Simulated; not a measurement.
# Ge2Cd2Li, r2SCAN: a self-consistent calculation at fixed positions

Program: an electronic-structure code (development build), plane waves with its own PAW datasets. The cell is a known structure type with other elements put in, at an estimated volume. It was generated, and needn't be a real material.

## Input

Lengths are in Å, energies in eV and positions fractional. Keys for the starting density, mixing and convergence are left out.

```yaml
crystal:
  lattice:
    - [0.0, 4.350752, 0.0]
    - [4.350752, 0.0, 0.0]
    - [2.175376, 2.175376, -5.319859]
  atoms:
    - { symbol: Ge, position: [0.38734, 0.38734, 0.22532] }
    - { symbol: Ge, position: [0.61266, 0.61266, 0.77468] }
    - { symbol: Cd, position: [0.75, 0.25, 0.5] }
    - { symbol: Cd, position: [0.25, 0.75, 0.5] }
    - { symbol: Li, position: [0.0, 0.0, 0.0] }
kpoints:
  mp_grid: { grid: [5, 5, 4], shift: [0.0, 0.0, 0.0] }
magnetization:
  spin_polarized: false
scf:
  occupations: { method: fermi_dirac }
  lower_state_search: "off"
hamiltonian:
  pseudopotentials: { kind: paw }
  xc: r2scan
basis:
  ecutwfc: 500
```

## Result

- Free energy: -25347.0458 eV per cell, -5069.4092 eV per atom (its zero depends on the PAW datasets)
- Energy extrapolated to zero smearing: -25347.0301 eV per cell
- Valence electrons: 71
- k-points at the start of the run: 33
- Spin: not polarised

Electrons near each atom are the smooth valence density's integral over a sphere (radii in Å: Ge 1.40, Cd 1.40, Li 1.40). The spheres may overlap, only waves up to 11 Å⁻¹ are summed, and the values aren't ionic charges.

| Atom | Electrons |
|---|---|
| Ge 1 | 13.16 |
| Ge 2 | 13.16 |
| Cd 3 | 18.96 |
| Cd 4 | 18.96 |
| Li 5 | 2.34 |

Long-wave Fourier components of the smooth valence density, as its integral over the cell times exp(-iG·r), in electrons:

| h k l | d, Å | Re | Im |
|---|---|---|---|
| 0 0 1 | 5.320 | -28.6 | 0.00 |
| 0 1 0 | 4.027 | -15.0 | 0.00 |
| 0 1 1 | 4.027 | -15.0 | 0.00 |
| 1 0 0 | 4.027 | -15.0 | 0.00 |
| 1 0 1 | 4.027 | -15.0 | 0.00 |
| 1 1 1 | 3.076 | -6.00 | 0.00 |
| 1 -1 0 | 3.076 | -6.00 | 0.00 |
| 0 1 2 | 2.749 | 11.4 | 0.00 |
| 0 1 -1 | 2.749 | 11.4 | 0.00 |
| 1 0 2 | 2.749 | 11.4 | 0.00 |
| 1 0 -1 | 2.749 | 11.4 | 0.00 |
| 1 1 0 | 2.663 | 29.0 | 0.00 |
| 1 1 2 | 2.663 | 29.1 | 0.00 |
| 1 -1 1 | 2.663 | 29.1 | 0.00 |

This state isn't known to be the ground state.
